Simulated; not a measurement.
# TiNi2In, LDA: a self-consistent calculation at fixed positions

Program: an electronic-structure code (development build), plane waves with its own PAW datasets. The cell is a crystal's, with a point defect. It was generated, and needn't be a real material.

## Input

Lengths are in Å, energies in eV and positions fractional. Keys for the starting density, mixing and convergence are left out.

```yaml
crystal:
  lattice:
    - [-0.002855, 3.077343, 3.124902]
    - [3.053868, -0.019322, 3.141369]
    - [3.062113, 3.102056, -0.027567]
  atoms:
    - { symbol: Ti, position: [0.514511, 0.485986, 0.522478] }
    - { symbol: Ni, position: [0.958678, 0.965571, 0.01311] }
    - { symbol: In, position: [0.25585, 0.282203, 0.295305] }
    - { symbol: Ni, position: [0.814621, 0.817065, 0.675166] }
kpoints:
  mp_grid: { grid: [5, 5, 5], shift: [0.0, 0.5, 0.0] }
magnetization:
  spin_polarized: false
scf:
  occupations: { method: fermi_dirac }
  lower_state_search: "off"
hamiltonian:
  pseudopotentials: { kind: paw }
  xc: lda
basis:
  ecutwfc: 420
```

## Result

- Free energy: -19453.9076 eV per cell, -4863.4769 eV per atom (its zero depends on the PAW datasets)
- Energy extrapolated to zero smearing: -19453.8417 eV per cell
- Valence electrons: 61
- k-points at the start of the run: 63
- Spin: not polarised

Electrons near each atom are the smooth valence density's integral over a sphere (radii in Å: Ti 1.40, Ni 1.38, In 1.40). The spheres may overlap, only waves up to 11 Å⁻¹ are summed, and the values aren't ionic charges.

| Atom | Electrons |
|---|---|
| Ti 1 | 11.04 |
| Ni 2 | 17.79 |
| In 3 | 11.92 |
| Ni 4 | 17.80 |

Long-wave Fourier components of the smooth valence density, as the integral over the cell of the density times exp(-iG·r), in electrons:

| h k l | d, Å | Re | Im |
|---|---|---|---|
| 0 0 1 | 3.604 | -2.67 | 4.70 |
| 0 1 0 | 3.591 | 10.4 | 7.31 |
| 1 0 0 | 3.567 | 11.5 | 9.35 |
| 1 1 1 | 3.562 | 4.60 | 0.59 |
| 1 1 0 | 3.147 | 2.88 | 18.6 |
| 1 0 1 | 3.099 | -0.31 | 2.29 |
| 0 1 1 | 3.059 | 0.47 | 4.40 |
| 0 1 -1 | 2.224 | 28.7 | -3.79 |
| 1 0 -1 | 2.197 | 28.4 | -3.28 |
| 2 1 1 | 2.193 | 26.7 | -5.02 |
| 1 2 1 | 2.190 | 26.4 | -5.30 |
| 1 1 2 | 2.179 | 30.5 | -0.65 |
| 1 -1 0 | 2.175 | 32.7 | 0.58 |
| 1 1 -1 | 1.899 | 13.8 | 2.95 |

This state isn't known to be the ground state. Spin polarisation was switched off, and a magnetic state may lie much lower.
